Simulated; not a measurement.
# W2Hg2O8, r2SCAN with spin-orbit coupling: a self-consistent calculation at fixed positions

Program: an electronic-structure code (development build), plane waves with its own PAW datasets. The cell matches entry 2012578 of the Crystallography Open Database, at 1.026 times its volume per atom.

## Input

Lengths are in Å, energies in eV and positions fractional. Keys for the starting density, mixing and convergence are left out.

```yaml
crystal:
  lattice:
    - [0.0, 6.059076, 0.0]
    - [5.737976, -3.029538, 0.0]
    - [2.044485, 0.0, -4.769684]
  atoms:
    - { symbol: W, position: [0.1868, 0.0, 0.75] }
    - { symbol: W, position: [0.8132, 0.0, 0.25] }
    - { symbol: Hg, position: [0.5, 0.5, 0.0] }
    - { symbol: Hg, position: [0.0, 0.5, 0.5] }
    - { symbol: O, position: [0.1884, 0.1932, 0.9709] }
    - { symbol: O, position: [0.9952, 0.8068, 0.5291] }
    - { symbol: O, position: [0.8116, 0.8068, 0.0291] }
    - { symbol: O, position: [0.0048, 0.1932, 0.4709] }
    - { symbol: O, position: [0.4811, 0.2302, 0.5277] }
    - { symbol: O, position: [0.2509, 0.7698, 0.9723] }
    - { symbol: O, position: [0.5189, 0.7698, 0.4723] }
    - { symbol: O, position: [0.7491, 0.2302, 0.0277] }
kpoints:
  mp_grid: { grid: [4, 4, 4], shift: [0.0, 0.5, 0.5] }
magnetization:
  noncollinear: true
  spin_orbit: true
scf:
  occupations: { method: fermi_dirac }
hamiltonian:
  pseudopotentials: { kind: paw_fr }
  xc: r2scan
basis:
  ecutwfc: 500
```

## Result

- Free energy: -52899.9532 eV per cell, -4408.3294 eV per atom (its zero depends on the PAW datasets)
- Energy extrapolated to zero smearing: -52899.9532 eV per cell
- Valence electrons: 116
- k-points at the start of the run: 20
- Spin: spinor wavefunctions, with every site's spin moment under 0.01 μB

Electrons near each atom are the smooth valence density's integral over a sphere (radii in Å: W 1.40, Hg 1.40, O 0.95). The spheres may overlap, only waves up to 11 Å⁻¹ are summed, and the values aren't ionic charges.

| Atom | Electrons |
|---|---|
| W 1 | 13.59 |
| W 2 | 13.59 |
| Hg 3 | 18.53 |
| Hg 4 | 18.53 |
| O 5 | 5.78 |
| O 6 | 5.78 |
| O 7 | 5.78 |
| O 8 | 5.78 |
| O 9 | 5.76 |
| O 10 | 5.76 |
| O 11 | 5.76 |
| O 12 | 5.76 |

Long-wave Fourier components of the smooth valence density, as its integral over the cell times exp(-iG·r), in electrons:

| h k l | d, Å | Re | Im |
|---|---|---|---|
| 0 1 0 | 5.274 | -1.59 | 0.00 |
| 1 0 0 | 5.254 | 12.3 | 0.00 |
| 1 -1 0 | 5.254 | 12.3 | 0.00 |
| 1 0 1 | 3.937 | -5.67 | 0.00 |
| 1 -1 -1 | 3.937 | 5.67 | 0.00 |
| 1 -1 1 | 3.230 | 40.3 | 0.00 |
| 1 0 -1 | 3.230 | -40.3 | 0.00 |
| 1 1 1 | 3.084 | 38.8 | 0.00 |
| 1 -2 -1 | 3.084 | -38.8 | 0.00 |
| 1 1 0 | 3.041 | 8.54 | 0.00 |
| 1 -2 0 | 3.041 | 8.54 | 0.00 |
| 2 -1 0 | 3.030 | -30.0 | 0.00 |
| 0 2 0 | 2.637 | 6.40 | 0.00 |
| 2 0 0 | 2.627 | 15.6 | 0.00 |

This state isn't known to be the ground state.
